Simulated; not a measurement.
# Tl3Tm, PBE: a self-consistent calculation at fixed positions

Program: an electronic-structure code (development build), plane waves with its own PAW datasets. The cell matches entry 2311054 of the Crystallography Open Database, at 1.016 times its volume per atom.

## Input

Lengths are in Å, energies in eV and positions fractional. Keys for the starting density, mixing and convergence are left out.

```yaml
crystal:
  lattice:
    - [4.679375, 0.0, 0.0]
    - [0.0, 4.679375, 0.0]
    - [0.0, 0.0, 4.679375]
  atoms:
    - { symbol: Tl, position: [0.0, 0.5, 0.5] }
    - { symbol: Tl, position: [0.5, 0.0, 0.5] }
    - { symbol: Tl, position: [0.5, 0.5, 0.0] }
    - { symbol: Tm, position: [0.0, 0.0, 0.0] }
kpoints:
  mp_grid: { grid: [4, 4, 4], shift: [0.5, 0.5, 0.5] }
magnetization:
  spin_polarized: false
scf:
  occupations: { method: fermi_dirac }
  lower_state_search: "off"
hamiltonian:
  pseudopotentials: { kind: paw }
  xc: pbe
basis:
  ecutwfc: 420
```

## Result

- Free energy: -47244.5939 eV per cell, -11811.1485 eV per atom (its zero depends on the PAW datasets)
- Energy extrapolated to zero smearing: -47244.4109 eV per cell
- Valence electrons: 62
- k-points at the start of the run: 4
- Spin: not polarised

Electrons near each atom are the smooth valence density's integral over a sphere (radii in Å: Tl 1.40, Tm 1.40). The spheres may overlap, only waves up to 11 Å⁻¹ are summed, and the values aren't ionic charges.

| Atom | Electrons |
|---|---|
| Tl 1 | 11.32 |
| Tl 2 | 11.32 |
| Tl 3 | 11.32 |
| Tm 4 | 20.90 |

Long-wave Fourier components of the smooth valence density, as its integral over the cell times exp(-iG·r), in electrons:

| h k l | d, Å | Re | Im |
|---|---|---|---|
| 0 0 1 | 4.679 | 9.40 | 0.00 |
| 0 1 0 | 4.679 | 9.40 | 0.00 |
| 1 0 0 | 4.679 | 9.40 | 0.00 |
| 0 1 1 | 3.309 | 8.95 | 0.00 |
| 0 1 -1 | 3.309 | 8.95 | 0.00 |
| 1 0 1 | 3.309 | 8.95 | 0.00 |
| 1 0 -1 | 3.309 | 8.95 | 0.00 |
| 1 1 0 | 3.309 | 8.95 | 0.00 |
| 1 -1 0 | 3.309 | 8.95 | 0.00 |
| 1 1 1 | 2.702 | 33.0 | 0.00 |
| 1 1 -1 | 2.702 | 33.0 | 0.00 |
| 1 -1 1 | 2.702 | 33.0 | 0.00 |
| 1 -1 -1 | 2.702 | 33.0 | 0.00 |
| 0 0 2 | 2.340 | 28.3 | 0.00 |

This state isn't known to be the ground state.
